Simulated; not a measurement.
# Bi4O4I4, r2SCAN: a self-consistent calculation at fixed positions

Program: an electronic-structure code (development build), plane waves with its own PAW datasets. The cell is disordered. It was generated, and needn't be a real material.

## Input

Lengths are in Å, energies in eV and positions fractional. Keys for the starting density, mixing and convergence are left out.

```yaml
crystal:
  lattice:
    - [6.222761, -0.144977, 1.198677]
    - [-0.3597, 6.882887, 1.165469]
    - [-0.124011, -0.659209, 6.829482]
  atoms:
    - { symbol: Bi, position: [0.627263, 0.288443, 0.254543] }
    - { symbol: Bi, position: [0.541355, 0.875202, 0.515595] }
    - { symbol: Bi, position: [0.446996, 0.402021, 0.839704] }
    - { symbol: Bi, position: [0.160064, 0.552235, 0.490303] }
    - { symbol: O, position: [0.731101, 0.535646, 0.512141] }
    - { symbol: O, position: [0.206135, 0.140585, 0.107955] }
    - { symbol: O, position: [0.205805, 0.947419, 0.802506] }
    - { symbol: O, position: [0.510955, 0.651538, 0.212814] }
    - { symbol: I, position: [0.552236, 0.959067, 0.966899] }
    - { symbol: I, position: [0.923562, 0.669494, 0.97794] }
    - { symbol: I, position: [0.044583, 6.8e-05, 0.47324] }
    - { symbol: I, position: [0.958154, 0.243799, 0.849065] }
kpoints:
  mp_grid: { grid: [3, 3, 3], shift: [0.5, 0.0, 0.5] }
magnetization:
  spin_polarized: false
scf:
  occupations: { method: gaussian, width: 0.0781 }
  lower_state_search: "off"
hamiltonian:
  pseudopotentials: { kind: paw }
  xc: r2scan
basis:
  ecutwfc: 500
```

## Result

- Free energy: -82014.9469 eV per cell, -6834.5789 eV per atom (its zero depends on the PAW datasets)
- Energy extrapolated to zero smearing: -82014.9331 eV per cell
- Valence electrons: 152
- k-points at the start of the run: 14
- Spin: not polarised

Electrons near each atom are the smooth valence density's integral over a sphere (radii in Å: Bi 1.40, O 0.95, I 1.40). The spheres may overlap, only waves up to 11 Å⁻¹ are summed, and the values aren't ionic charges.

| Atom | Electrons |
|---|---|
| Bi 1 | 12.57 |
| Bi 2 | 12.57 |
| Bi 3 | 12.56 |
| Bi 4 | 12.55 |
| O 5 | 5.42 |
| O 6 | 5.38 |
| O 7 | 5.39 |
| O 8 | 5.41 |
| I 9 | 14.94 |
| I 10 | 14.97 |
| I 11 | 14.98 |
| I 12 | 15.01 |

Long-wave Fourier components of the smooth valence density, as its integral over the cell times exp(-iG·r), in electrons:

| h k l | d, Å | Re | Im |
|---|---|---|---|
| 0 1 0 | 6.961 | 6.37 | -1.31 |
| 0 0 1 | 6.737 | 6.45 | 10.0 |
| 1 0 0 | 6.234 | -1.54 | 3.96 |
| 0 1 1 | 5.049 | 2.58 | -8.91 |
| 1 0 1 | 5.040 | 1.25 | 20.5 |
| 1 -1 0 | 4.776 | -1.14 | -1.19 |
| 0 1 -1 | 4.657 | -2.40 | -11.8 |
| 1 1 0 | 4.522 | -1.50 | -7.31 |
| 1 0 -1 | 4.220 | -11.1 | -1.57 |
| 1 1 1 | 4.114 | -13.6 | -2.37 |
| 1 -1 1 | 4.052 | -11.9 | -8.25 |
| 1 -1 -1 | 3.758 | 5.40 | -8.87 |
| 0 2 0 | 3.481 | 11.7 | 2.64 |
| 1 1 -1 | 3.476 | -20.8 | 7.67 |

This state isn't known to be the ground state.
